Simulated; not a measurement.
# Al4Tb2Ge2Au, r2SCAN: a self-consistent calculation at fixed positions

Program: an electronic-structure code (development build), plane waves with its own PAW datasets. The cell is a known structure type with other elements put in, at an estimated volume. It was generated, and needn't be a real material.

## Input

Lengths are in Å, energies in eV and positions fractional. Keys for the starting density, mixing and convergence are left out.

```yaml
crystal:
  lattice:
    - [0.0, 4.25154, 0.0]
    - [4.25154, 0.0, 0.0]
    - [2.12577, 2.12577, -9.945402]
  atoms:
    - { symbol: Al, position: [0.0672, 0.5672, 0.8656] }
    - { symbol: Al, position: [0.5672, 0.0672, 0.8656] }
    - { symbol: Al, position: [0.9328, 0.4328, 0.1344] }
    - { symbol: Al, position: [0.4328, 0.9328, 0.1344] }
    - { symbol: Tb, position: [0.1864, 0.1864, 0.6272] }
    - { symbol: Tb, position: [0.8136, 0.8136, 0.3728] }
    - { symbol: Ge, position: [0.3383, 0.3383, 0.3234] }
    - { symbol: Ge, position: [0.6617, 0.6617, 0.6766] }
    - { symbol: Au, position: [0.0, 0.0, 0.0] }
kpoints:
  mp_grid: { grid: [4, 4, 2], shift: [0.0, 0.0, 0.5] }
magnetization:
  spin_polarized: false
scf:
  occupations: { method: gaussian, width: 0.013 }
  lower_state_search: standard
hamiltonian:
  pseudopotentials: { kind: paw }
  xc: r2scan
basis:
  ecutwfc: 500
```

## Result

- Free energy: -43838.2674 eV per cell, -4870.9186 eV per atom (its zero depends on the PAW datasets)
- Energy extrapolated to zero smearing: -43838.2672 eV per cell
- Valence electrons: 97
- k-points at the start of the run: 16 (the crystal's symmetry wasn't imposed)
- Spin: not polarised

Electrons near each atom are the smooth valence density's integral over a sphere (radii in Å: Al 1.40, Tb 1.40, Ge 1.40, Au 1.40). The spheres may overlap, only waves up to 11 Å⁻¹ are summed, and the values aren't ionic charges.

| Atom | Electrons |
|---|---|
| Al 1 | 2.24 |
| Al 2 | 2.24 |
| Al 3 | 2.24 |
| Al 4 | 2.24 |
| Tb 5 | 16.83 |
| Tb 6 | 16.83 |
| Ge 7 | 13.04 |
| Ge 8 | 13.04 |
| Au 9 | 18.43 |

Long-wave Fourier components of the smooth valence density, as its integral over the cell times exp(-iG·r), in electrons:

| h k l | d, Å | Re | Im |
|---|---|---|---|
| 0 0 1 | 9.945 | -12.1 | 0.00 |
| 0 0 2 | 4.973 | -0.46 | 0.00 |
| 0 1 0 | 4.158 | 13.7 | 0.00 |
| 0 1 1 | 4.158 | 13.7 | 0.00 |
| 1 0 0 | 4.158 | 13.7 | 0.00 |
| 1 0 1 | 4.158 | 13.7 | 0.00 |
| 0 1 2 | 3.579 | 10.3 | 0.00 |
| 0 1 -1 | 3.579 | 10.3 | 0.00 |
| 1 0 2 | 3.579 | 10.3 | 0.00 |
| 1 0 -1 | 3.579 | 10.3 | 0.00 |
| 0 0 3 | 3.315 | 48.9 | 0.00 |
| 1 1 1 | 3.006 | 52.2 | 0.00 |
| 1 -1 0 | 3.006 | 52.2 | 0.01 |
| 0 1 3 | 2.905 | 25.0 | 0.00 |

This state isn't known to be the ground state.
